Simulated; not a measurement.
# O2SbBiF2Ca2, PBE: a self-consistent calculation at fixed positions

Program: an electronic-structure code (development build), plane waves with its own PAW datasets. The cell is a crystal's, with a point defect. It was generated, and needn't be a real material.

## Input

Lengths are in Å, energies in eV and positions fractional. Keys for the starting density, mixing and convergence are left out.

```yaml
crystal:
  lattice:
    - [2.645535, 2.640938, 0.003463]
    - [2.662146, -2.657549, 0.002514]
    - [-0.015156, -0.002407, -13.388694]
  atoms:
    - { symbol: O, position: [0.232052, 0.27432, 0.004646] }
    - { symbol: O, position: [0.735919, 0.76859, 0.019816] }
    - { symbol: Sb, position: [0.249041, 0.71358, 0.914314] }
    - { symbol: Bi, position: [0.757, 0.239504, 0.108055] }
    - { symbol: F, position: [0.276114, 0.265593, 0.490152] }
    - { symbol: F, position: [0.752239, 0.771101, 0.520682] }
    - { symbol: Ca, position: [0.166404, 0.779616, 0.610534] }
    - { symbol: Ca, position: [0.75584, 0.250324, 0.412978] }
kpoints:
  mp_grid: { grid: [5, 5, 2], shift: [0.5, 0.5, 0.0] }
magnetization:
  spin_polarized: false
scf:
  occupations: { method: fermi_dirac }
hamiltonian:
  pseudopotentials: { kind: paw }
  xc: pbe
basis:
  ecutwfc: 420
```

## Result

- Free energy: -25268.1123 eV per cell, -3158.5140 eV per atom (its zero depends on the PAW datasets)
- Energy extrapolated to zero smearing: -25268.0787 eV per cell
- Valence electrons: 76
- k-points at the start of the run: 26
- Spin: not polarised

Electrons near each atom are the smooth valence density's integral over a sphere (radii in Å: O 0.95, Sb 1.40, Bi 1.40, F 0.96, Ca 1.40). The spheres may overlap, only waves up to 11 Å⁻¹ are summed, and the values aren't ionic charges.

| Atom | Electrons |
|---|---|
| O 1 | 5.68 |
| O 2 | 5.67 |
| Sb 3 | 12.94 |
| Bi 4 | 12.77 |
| F 5 | 6.76 |
| F 6 | 6.78 |
| Ca 7 | 8.61 |
| Ca 8 | 8.59 |

Long-wave Fourier components of the smooth valence density, as its integral over the cell times exp(-iG·r), in electrons:

| h k l | d, Å | Re | Im |
|---|---|---|---|
| 0 0 1 | 13.389 | 6.17 | -0.90 |
| 0 0 2 | 6.694 | 38.4 | -4.37 |
| 0 0 3 | 4.463 | -3.29 | -0.33 |
| 0 1 0 | 3.762 | -0.48 | 0.30 |
| 1 0 0 | 3.738 | 3.22 | 0.27 |
| 0 1 -1 | 3.623 | 16.0 | 2.59 |
| 0 1 1 | 3.620 | -21.5 | 1.19 |
| 1 0 -1 | 3.602 | -18.3 | -4.45 |
| 1 0 1 | 3.599 | 15.7 | -0.83 |
| 0 0 4 | 3.347 | -2.79 | 2.84 |
| 0 1 -2 | 3.281 | 1.72 | 4.39 |
| 0 1 2 | 3.277 | -3.03 | -3.26 |
| 1 0 -2 | 3.266 | -9.19 | 2.11 |
| 1 0 2 | 3.261 | 9.27 | -4.12 |

This state isn't known to be the ground state.
